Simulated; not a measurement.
# Ni2C2O6, a composed functional: a self-consistent calculation at fixed positions

Program: an electronic-structure code (development build), plane waves with its own PAW datasets. The cell is a known structure type with other elements put in, at an estimated volume. It was generated, and needn't be a real material.

## Input

Lengths are in Å, energies in eV and positions fractional. Keys for the starting density, mixing and convergence are left out.

```yaml
crystal:
  lattice:
    - [2.18409198, 3.78295714, 0.0]
    - [-2.18409198, 3.78295714, 0.0]
    - [0.0, -2.52197176, 4.20937414]
  atoms:
    - { symbol: Ni, position: [0.0, 0.0, 0.0] }
    - { symbol: Ni, position: [0.5, 0.5, 0.5] }
    - { symbol: C, position: [0.25, 0.25, 0.75] }
    - { symbol: C, position: [0.75, 0.75, 0.25] }
    - { symbol: O, position: [0.539, 0.961, 0.75] }
    - { symbol: O, position: [0.25, 0.539, 0.75] }
    - { symbol: O, position: [0.961, 0.25, 0.75] }
    - { symbol: O, position: [0.461, 0.039, 0.25] }
    - { symbol: O, position: [0.75, 0.461, 0.25] }
    - { symbol: O, position: [0.039, 0.75, 0.25] }
kpoints:
  mp_grid: { grid: [5, 5, 4], shift: [0.0, 0.0, 0.0] }
magnetization:
  spin_polarized: false
scf:
  occupations: { method: tetrahedron }
  lower_state_search: "off"
hamiltonian:
  pseudopotentials: { kind: paw }
  xc:
    exchange: { pbe: { weight: 1.0, kappa: 1.263, mu: 0.2098 } }
    correlation: { pbe: { weight: 1.0, beta: 0.0862 } }
basis:
  ecutwfc: 420
```

## Result

- Free energy: -15565.3671 eV per cell, -1556.5367 eV per atom (its zero depends on the PAW datasets)
- Valence electrons: 80
- k-points at the start of the run: 33
- Spin: not polarised

Electrons near each atom are the smooth valence density's integral over a sphere (radii in Å: Ni 1.38, C 1.06, O 0.95). The spheres may overlap, only waves up to 11 Å⁻¹ are summed, and the values aren't ionic charges.

| Atom | Electrons |
|---|---|
| Ni 1 | 19.14 |
| Ni 2 | 19.14 |
| C 3 | 6.31 |
| C 4 | 6.31 |
| O 5 | 6.12 |
| O 6 | 6.12 |
| O 7 | 6.12 |
| O 8 | 6.12 |
| O 9 | 6.12 |
| O 10 | 6.12 |

Long-wave Fourier components of the smooth valence density, as its integral over the cell times exp(-iG·r), in electrons:

| h k l | d, Å | Re | Im |
|---|---|---|---|
| 1 1 0 | 3.245 | 18.8 | 0.00 |
| 0 1 -1 | 3.245 | 18.8 | 0.00 |
| 1 0 -1 | 3.245 | 18.8 | 0.00 |
| 1 1 -2 | 2.424 | 31.1 | 0.00 |
| 0 1 1 | 2.424 | 31.1 | 0.00 |
| 1 0 1 | 2.424 | 31.1 | 0.00 |
| 1 2 -1 | 2.184 | 15.9 | 0.00 |
| 2 1 -1 | 2.184 | 15.9 | 0.00 |
| 1 -1 0 | 2.184 | 15.9 | 0.00 |
| 0 0 2 | 2.105 | -0.12 | 0.00 |
| 1 2 0 | 1.939 | -14.1 | 0.00 |
| 1 2 -2 | 1.939 | 14.1 | 0.00 |
| 2 1 -2 | 1.939 | -14.1 | 0.00 |
| 1 -1 1 | 1.939 | -14.1 | 0.00 |

This state isn't known to be the ground state.
